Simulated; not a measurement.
# Cl8V2Ag4, PBE +U: a self-consistent calculation at fixed positions

Program: an electronic-structure code (development build), plane waves with its own PAW datasets. The cell is a known structure type with other elements put in, at an estimated volume. It was generated, and needn't be a real material.

## Input

Lengths are in Å, energies in eV and positions fractional. Keys for the starting density, mixing and convergence are left out.

```yaml
crystal:
  lattice:
    - [5.102139, 4.071899, 0.0]
    - [5.102139, -4.071899, 0.0]
    - [0.0, 0.0, -8.17111]
  atoms:
    - { symbol: Cl, position: [0.7716, 0.7716, 0.0] }
    - { symbol: Cl, position: [0.7284, 0.7284, 0.5] }
    - { symbol: Cl, position: [0.2284, 0.2284, 0.0] }
    - { symbol: Cl, position: [0.2716, 0.2716, 0.5] }
    - { symbol: V, position: [0.0, 0.0, 0.0], spin: 2.0 }
    - { symbol: V, position: [0.5, 0.5, 0.5], spin: -2.0 }
    - { symbol: Ag, position: [0.9777, 0.5223, 0.75] }
    - { symbol: Ag, position: [0.5223, 0.9777, 0.25] }
    - { symbol: Ag, position: [0.0223, 0.4777, 0.25] }
    - { symbol: Ag, position: [0.4777, 0.0223, 0.75] }
    - { symbol: Cl, position: [0.815, 0.185, 0.794] }
    - { symbol: Cl, position: [0.685, 0.315, 0.294] }
    - { symbol: Cl, position: [0.185, 0.815, 0.206] }
    - { symbol: Cl, position: [0.315, 0.685, 0.706] }
kpoints:
  mp_grid: { grid: [3, 3, 3], shift: [0.0, 0.0, 0.5] }
magnetization:
  spin_polarized: true
scf:
  occupations: { method: methfessel_paxton, width: 0.0113 }
hamiltonian:
  pseudopotentials: { kind: paw }
  xc: pbe
  hubbard:
    sites: [{ species: V, l: d, u_eff: 6.88 }]
    projectors: all-electron-ortho-atomic
basis:
  ecutwfc: 420
```

## Result

- Free energy: -44826.5381 eV per cell, -3201.8956 eV per atom (its zero depends on the PAW datasets)
- Energy extrapolated to zero smearing: -44826.5381 eV per cell
- Valence electrons: 158
- k-points at the start of the run: 10
- Spin: collinear
- Total spin moment of the cell: about 0.0 μB

Electrons near each atom are the smooth valence density's integral over a sphere (radii in Å: Cl 1.28, V 1.40, Ag 1.40). The spheres may overlap, only waves up to 11 Å⁻¹ are summed, and the values aren't ionic charges. The spin moments are the program's own, from other spheres that don't overlap.

| Atom | Electrons | Spin moment, μB |
|---|---|---|
| Cl 1 | 6.27 | -0.01 |
| Cl 2 | 6.27 | 0.01 |
| Cl 3 | 6.27 | -0.01 |
| Cl 4 | 6.27 | 0.01 |
| V 5 | 12.17 | 2.36 |
| V 6 | 12.17 | -2.36 |
| Ag 7 | 17.85 | 0.00 |
| Ag 8 | 17.85 | 0.00 |
| Ag 9 | 17.85 | 0.00 |
| Ag 10 | 17.85 | 0.00 |
| Cl 11 | 6.31 | 0.00 |
| Cl 12 | 6.31 | 0.00 |
| Cl 13 | 6.31 | 0.00 |
| Cl 14 | 6.31 | 0.00 |

Long-wave Fourier components of the smooth valence density, as its integral over the cell times exp(-iG·r), in electrons:

| h k l | d, Å | Re | Im |
|---|---|---|---|
| 1 1 0 | 5.102 | -42.7 | 0.00 |
| 0 1 1 | 5.021 | 26.6 | 0.00 |
| 0 1 -1 | 5.021 | 26.6 | 0.00 |
| 1 0 1 | 5.021 | 26.6 | 0.00 |
| 1 0 -1 | 5.021 | 26.6 | 0.00 |
| 0 0 2 | 4.086 | -37.4 | 0.00 |
| 1 -1 0 | 4.072 | -31.7 | 0.00 |
| 1 -1 1 | 3.644 | 3.05 | 0.00 |
| 1 -1 -1 | 3.644 | -3.05 | 0.00 |
| 0 1 2 | 3.438 | 8.35 | 0.00 |
| 0 1 -2 | 3.438 | -8.35 | 0.00 |
| 1 0 2 | 3.438 | -8.35 | 0.00 |
| 1 0 -2 | 3.438 | 8.35 | 0.00 |
| 1 1 2 | 3.189 | 42.4 | 0.00 |

This state isn't known to be the ground state.
